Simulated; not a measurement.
# OSnPt2TeZn, a composed functional: a self-consistent calculation at fixed positions

Program: an electronic-structure code (development build), plane waves with its own PAW datasets. The cell is a stack of two films. It was generated, and needn't be a real material.

## Input

Lengths are in Å, energies in eV and positions fractional. Keys for the starting density, mixing and convergence are left out.

```yaml
crystal:
  lattice:
    - [4.393693, 0.091722, 0.108634]
    - [2.117413, -3.678921, 0.091176]
    - [0.195243, -0.076493, 7.983383]
  atoms:
    - { symbol: O, position: [0.785156, 0.426687, 0.06009] }
    - { symbol: Sn, position: [0.461776, 0.113058, 0.301563] }
    - { symbol: Pt, position: [0.776548, 0.442716, 0.401506] }
    - { symbol: Pt, position: [0.127921, 0.773532, 0.179391] }
    - { symbol: Te, position: [0.351334, 0.923289, 0.804671] }
    - { symbol: Zn, position: [0.997086, 0.59631, 0.674024] }
kpoints:
  mp_grid: { grid: [5, 5, 3], shift: [0.0, 0.0, 0.0] }
magnetization:
  spin_polarized: false
scf:
  occupations: { method: fermi_dirac, width: 0.0489 }
  lower_state_search: "off"
hamiltonian:
  pseudopotentials: { kind: paw }
  xc: { exchange: r2scan, correlation: pbe }
basis:
  ecutwfc: 500
```

## Result

- Free energy: -41992.3364 eV per cell, -6998.7227 eV per atom (its zero depends on the PAW datasets)
- Energy extrapolated to zero smearing: -41992.3283 eV per cell
- Valence electrons: 84
- k-points at the start of the run: 38
- Spin: not polarised

Electrons near each atom are the smooth valence density's integral over a sphere (radii in Å: O 0.95, Sn 1.40, Pt 1.40, Te 1.40, Zn 1.40). The spheres may overlap, only waves up to 11 Å⁻¹ are summed, and the values aren't ionic charges.

| Atom | Electrons |
|---|---|
| O 1 | 5.35 |
| Sn 2 | 12.37 |
| Pt 3 | 16.99 |
| Pt 4 | 16.80 |
| Te 5 | 13.99 |
| Zn 6 | 11.09 |

Long-wave Fourier components of the smooth valence density, as its integral over the cell times exp(-iG·r), in electrons:

| h k l | d, Å | Re | Im |
|---|---|---|---|
| 0 0 1 | 7.975 | -5.30 | -15.1 |
| 0 0 2 | 3.987 | -22.7 | 4.34 |
| 1 0 0 | 3.852 | 5.73 | -2.68 |
| 0 1 0 | 3.722 | -5.40 | 10.1 |
| 1 1 0 | 3.710 | -3.80 | -11.4 |
| 1 0 1 | 3.514 | 6.08 | -10.3 |
| 1 1 1 | 3.434 | 15.7 | -9.85 |
| 1 0 -1 | 3.425 | -6.95 | -12.5 |
| 0 1 1 | 3.400 | 3.30 | 9.86 |
| 0 1 -1 | 3.346 | 17.0 | 5.37 |
| 1 1 -1 | 3.298 | 2.02 | 12.3 |
| 1 0 2 | 2.817 | -4.62 | -0.99 |
| 1 1 2 | 2.790 | 24.5 | -13.3 |
| 0 1 2 | 2.750 | 0.40 | -4.39 |

This state isn't known to be the ground state.
